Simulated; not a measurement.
# TbSb, a composed functional: a self-consistent calculation at fixed positions

Program: an electronic-structure code (development build), plane waves with its own PAW datasets. The cell matches entry 1537716 of the Crystallography Open Database, at 1.042 times its volume per atom.

## Input

Lengths are in Å, energies in eV and positions fractional. Keys for the starting density, mixing and convergence are left out.

```yaml
crystal:
  lattice:
    - [0.0, 3.127187, 3.127187]
    - [3.127187, 0.0, 3.127187]
    - [3.127187, 3.127187, 0.0]
  atoms:
    - { symbol: Tb, position: [0.0, 0.0, 0.0] }
    - { symbol: Sb, position: [0.5, 0.5, 0.5] }
kpoints:
  mp_grid: { grid: [3, 3, 3], shift: [0, 0, 0] }
magnetization:
  spin_polarized: false
scf:
  occupations: { method: fermi_dirac }
hamiltonian:
  pseudopotentials: { kind: paw }
  xc:
    exchange: pbe
    correlation: pbe
    exx: { coeff: 0.119, omega: 0.315 }
basis:
  ecutwfc: 420
```

## Result

The hybrid ran on the mesh above. Its free energy and density were then corrected to a 5×5×5 mesh, by adding the change that a PBE run showed between the two meshes.

- Free energy: -16426.8449 eV per cell, -8213.4224 eV per atom (its zero depends on the PAW datasets)
- Valence electrons: 34
- Spin: not polarised

Electrons near each atom are the smooth valence density's integral over a sphere (radii in Å: Tb 1.40, Sb 1.40). The spheres may overlap, only waves up to 11 Å⁻¹ are summed, and the values aren't ionic charges.

| Atom | Electrons |
|---|---|
| Tb 1 | 16.72 |
| Sb 2 | 13.31 |

Long-wave Fourier components of the smooth valence density, as its integral over the cell times exp(-iG·r), in electrons:

| h k l | d, Å | Re | Im |
|---|---|---|---|
| 0 0 1 | 3.611 | 2.79 | 0.00 |
| 0 1 0 | 3.611 | 2.77 | 0.00 |
| 1 0 0 | 3.611 | 2.79 | 0.00 |
| 1 1 1 | 3.611 | 2.79 | 0.00 |
| 0 1 1 | 3.127 | 21.1 | 0.00 |
| 1 0 1 | 3.127 | 21.1 | 0.00 |
| 1 1 0 | 3.127 | 21.1 | 0.00 |
| 0 1 -1 | 2.211 | 15.2 | 0.00 |
| 1 0 -1 | 2.211 | 15.2 | 0.00 |
| 1 1 2 | 2.211 | 15.2 | 0.00 |
| 1 2 1 | 2.211 | 15.2 | 0.00 |
| 1 -1 0 | 2.211 | 15.2 | 0.00 |
| 2 1 1 | 2.211 | 15.2 | 0.00 |
| 0 1 2 | 1.886 | 1.74 | 0.00 |

This state isn't known to be the ground state.
